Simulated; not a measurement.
# BiSe, r2SCAN: a self-consistent calculation at fixed positions

Program: an electronic-structure code (development build), plane waves with its own PAW datasets. The cell is disordered. It was generated, and needn't be a real material.

## Input

Lengths are in Å, energies in eV and positions fractional. Keys for the starting density, mixing and convergence are left out.

```yaml
crystal:
  lattice:
    - [4.552518, 0.138702, 0.228591]
    - [0.291812, 3.834974, 0.593222]
    - [0.261779, -0.041378, 3.488251]
  atoms:
    - { symbol: Bi, position: [0.607074, 0.238096, 0.26507] }
    - { symbol: Se, position: [0.154812, 0.736027, 0.744253] }
kpoints:
  mp_grid: { grid: [4, 5, 5], shift: [0.0, 0.5, 0.0] }
magnetization:
  spin_polarized: false
scf:
  occupations: { method: cold, width: 0.0128 }
  lower_state_search: "off"
hamiltonian:
  pseudopotentials: { kind: paw }
  xc: r2scan
basis:
  ecutwfc: 500
```

## Result

- Free energy: -17888.7722 eV per cell, -8944.3861 eV per atom (its zero depends on the PAW datasets)
- Energy extrapolated to zero smearing: -17888.7722 eV per cell
- Valence electrons: 31
- k-points at the start of the run: 51
- Spin: not polarised

Electrons near each atom are the smooth valence density's integral over a sphere (radii in Å: Bi 1.40, Se 1.40). The spheres may overlap, only waves up to 11 Å⁻¹ are summed, and the values aren't ionic charges.

| Atom | Electrons |
|---|---|
| Bi 1 | 12.55 |
| Se 2 | 14.80 |

Long-wave Fourier components of the smooth valence density, as the integral over the cell of the density times exp(-iG·r), in electrons:

| h k l | d, Å | Re | Im |
|---|---|---|---|
| 1 0 0 | 4.504 | -0.97 | -4.28 |
| 0 1 0 | 3.832 | -0.38 | 2.74 |
| 0 0 1 | 3.440 | -1.29 | 2.95 |
| 1 1 0 | 3.068 | 13.0 | 13.6 |
| 1 0 1 | 2.891 | 13.7 | 11.7 |
| 1 -1 0 | 2.789 | -14.0 | -10.3 |
| 0 1 1 | 2.749 | -17.2 | -1.12 |
| 1 0 -1 | 2.600 | -11.9 | -10.8 |
| 1 1 1 | 2.530 | -1.38 | 3.09 |
| 0 1 -1 | 2.405 | 15.0 | 1.48 |
| 2 0 0 | 2.252 | -2.00 | -13.4 |
| 1 -1 -1 | 2.199 | 0.27 | 4.35 |
| 1 -1 1 | 2.136 | 0.98 | -3.31 |
| 1 1 -1 | 2.107 | 0.69 | -4.12 |

This state isn't known to be the ground state.
